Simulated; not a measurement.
# Zn2La2Ru2, a composed functional: a self-consistent calculation at fixed positions

Program: an electronic-structure code (development build), plane waves with its own PAW datasets. The cell is a known structure type with other elements put in, at an estimated volume. It was generated, and needn't be a real material.

## Input

Lengths are in Å, energies in eV and positions fractional. Keys for the starting density, mixing and convergence are left out.

```yaml
crystal:
  lattice:
    - [4.251246, 0.0, 0.0]
    - [0.0, 4.251246, 0.0]
    - [0.0, 0.0, 7.145648]
  atoms:
    - { symbol: Zn, position: [0.25, 0.25, 0.175] }
    - { symbol: Zn, position: [0.75, 0.75, 0.825] }
    - { symbol: La, position: [0.25, 0.25, 0.679] }
    - { symbol: La, position: [0.75, 0.75, 0.321] }
    - { symbol: Ru, position: [0.75, 0.25, 0.0] }
    - { symbol: Ru, position: [0.25, 0.75, 0.0] }
kpoints:
  mp_grid: { grid: [4, 4, 3], shift: [0.0, 0.0, 0.5] }
magnetization:
  spin_polarized: false
scf:
  occupations: { method: fermi_dirac }
  lower_state_search: "off"
hamiltonian:
  pseudopotentials: { kind: paw }
  xc: { exchange: b88, correlation: none }
basis:
  ecutwfc: 420
```

## Result

- Free energy: -30619.3573 eV per cell, -5103.2262 eV per atom (its zero depends on the PAW datasets)
- Energy extrapolated to zero smearing: -30619.2341 eV per cell
- Valence electrons: 78
- k-points at the start of the run: 12
- Spin: not polarised

Electrons near each atom are the smooth valence density's integral over a sphere (radii in Å: Zn 1.40, La 1.40, Ru 1.40). The spheres may overlap, only waves up to 11 Å⁻¹ are summed, and the values aren't ionic charges.

| Atom | Electrons |
|---|---|
| Zn 1 | 11.83 |
| Zn 2 | 11.83 |
| La 3 | 8.27 |
| La 4 | 8.27 |
| Ru 5 | 15.29 |
| Ru 6 | 15.29 |

Long-wave Fourier components of the smooth valence density, as its integral over the cell times exp(-iG·r), in electrons:

| h k l | d, Å | Re | Im |
|---|---|---|---|
| 0 0 1 | 7.146 | 31.6 | 0.00 |
| 0 1 1 | 3.654 | -6.98 | 0.00 |
| 0 1 -1 | 3.654 | 6.98 | 0.00 |
| 1 0 1 | 3.654 | -6.98 | 0.00 |
| 1 0 -1 | 3.654 | 6.98 | 0.00 |
| 0 0 2 | 3.573 | 4.65 | 0.00 |
| 1 1 0 | 3.006 | -5.55 | 0.00 |
| 1 -1 0 | 3.006 | 5.55 | 0.00 |
| 1 1 1 | 2.771 | 13.7 | 0.00 |
| 1 1 -1 | 2.771 | 13.7 | 0.00 |
| 1 -1 1 | 2.771 | -13.7 | 0.00 |
| 1 -1 -1 | 2.771 | -13.7 | 0.00 |
| 0 1 2 | 2.735 | -18.1 | 0.00 |
| 0 1 -2 | 2.735 | 18.1 | 0.00 |

This state isn't known to be the ground state.
